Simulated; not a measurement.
# As2O6Ba6B2, a composed functional: a self-consistent calculation at fixed positions

Program: an electronic-structure code (development build), plane waves with its own PAW datasets. The cell matches entry 8103921 of the Crystallography Open Database, at 0.999 times its volume per atom.

## Input

Lengths are in Å, energies in eV and positions fractional. Keys for the starting density, mixing and convergence are left out.

```yaml
crystal:
  lattice:
    - [5.525181, 0.0, 0.0]
    - [-2.762591, 4.784949, 0.0]
    - [0.0, 0.0, 13.599062]
  atoms:
    - { symbol: As, position: [0.0, 0.0, 0.0] }
    - { symbol: As, position: [0.0, 0.0, 0.5] }
    - { symbol: O, position: [0.5225, 0.045, 0.25] }
    - { symbol: O, position: [0.4775, 0.5225, 0.75] }
    - { symbol: O, position: [0.955, 0.4775, 0.25] }
    - { symbol: O, position: [0.4775, 0.955, 0.75] }
    - { symbol: O, position: [0.5225, 0.4775, 0.25] }
    - { symbol: O, position: [0.045, 0.5225, 0.75] }
    - { symbol: Ba, position: [0.33333, 0.66667, 0.09945] }
    - { symbol: Ba, position: [0.66666, 0.33333, 0.59945] }
    - { symbol: Ba, position: [0.33333, 0.66667, 0.40055] }
    - { symbol: Ba, position: [0.66667, 0.33334, 0.90055] }
    - { symbol: B, position: [0.33333, 0.66667, 0.75] }
    - { symbol: B, position: [0.66666, 0.33333, 0.25] }
    - { symbol: Ba, position: [0.0, 0.0, 0.25] }
    - { symbol: Ba, position: [0.0, 0.0, 0.75] }
kpoints:
  mp_grid: { grid: [4, 4, 2], shift: [0.0, 0.0, 0.0] }
magnetization:
  spin_polarized: false
scf:
  occupations: { method: fermi_dirac }
  lower_state_search: "off"
hamiltonian:
  pseudopotentials: { kind: paw }
  xc: { exchange: r2scan, correlation: pbe }
basis:
  ecutwfc: 500
```

## Result

- Free energy: -49261.7926 eV per cell, -3078.8620 eV per atom (its zero depends on the PAW datasets)
- Energy extrapolated to zero smearing: -49261.7926 eV per cell
- Valence electrons: 132
- k-points at the start of the run: 8
- Spin: not polarised

Electrons near each atom are the smooth valence density's integral over a sphere (radii in Å: As 1.40, O 0.95, Ba 1.40, B 1.15). The spheres may overlap, only waves up to 11 Å⁻¹ are summed, and the values aren't ionic charges.

| Atom | Electrons |
|---|---|
| As 1 | 14.09 |
| As 2 | 14.09 |
| O 3 | 5.91 |
| O 4 | 5.91 |
| O 5 | 5.91 |
| O 6 | 5.91 |
| O 7 | 5.91 |
| O 8 | 5.91 |
| Ba 9 | 7.36 |
| Ba 10 | 7.36 |
| Ba 11 | 7.36 |
| Ba 12 | 7.36 |
| B 13 | 5.33 |
| B 14 | 5.33 |
| Ba 15 | 7.41 |
| Ba 16 | 7.41 |

Long-wave Fourier components of the smooth valence density, as the integral over the cell of the density times exp(-iG·r), in electrons:

| h k l | d, Å | Re | Im |
|---|---|---|---|
| 0 0 2 | 6.800 | -17.6 | 0.00 |
| 1 0 0 | 4.785 | 12.8 | 0.00 |
| 0 1 0 | 4.785 | 12.8 | 0.00 |
| 1 -1 0 | 4.785 | 12.8 | 0.00 |
| 1 0 1 | 4.514 | -2.60 | 0.00 |
| 1 0 -1 | 4.514 | 2.60 | 0.00 |
| 0 1 1 | 4.514 | 2.60 | 0.00 |
| 0 1 -1 | 4.514 | -2.60 | 0.00 |
| 1 -1 1 | 4.514 | 2.60 | 0.00 |
| 1 -1 -1 | 4.514 | -2.60 | 0.00 |
| 1 0 2 | 3.913 | 22.8 | 0.00 |
| 1 0 -2 | 3.913 | 22.8 | 0.00 |
| 0 1 2 | 3.913 | 22.8 | 0.00 |
| 0 1 -2 | 3.913 | 22.8 | 0.00 |

This state isn't known to be the ground state.
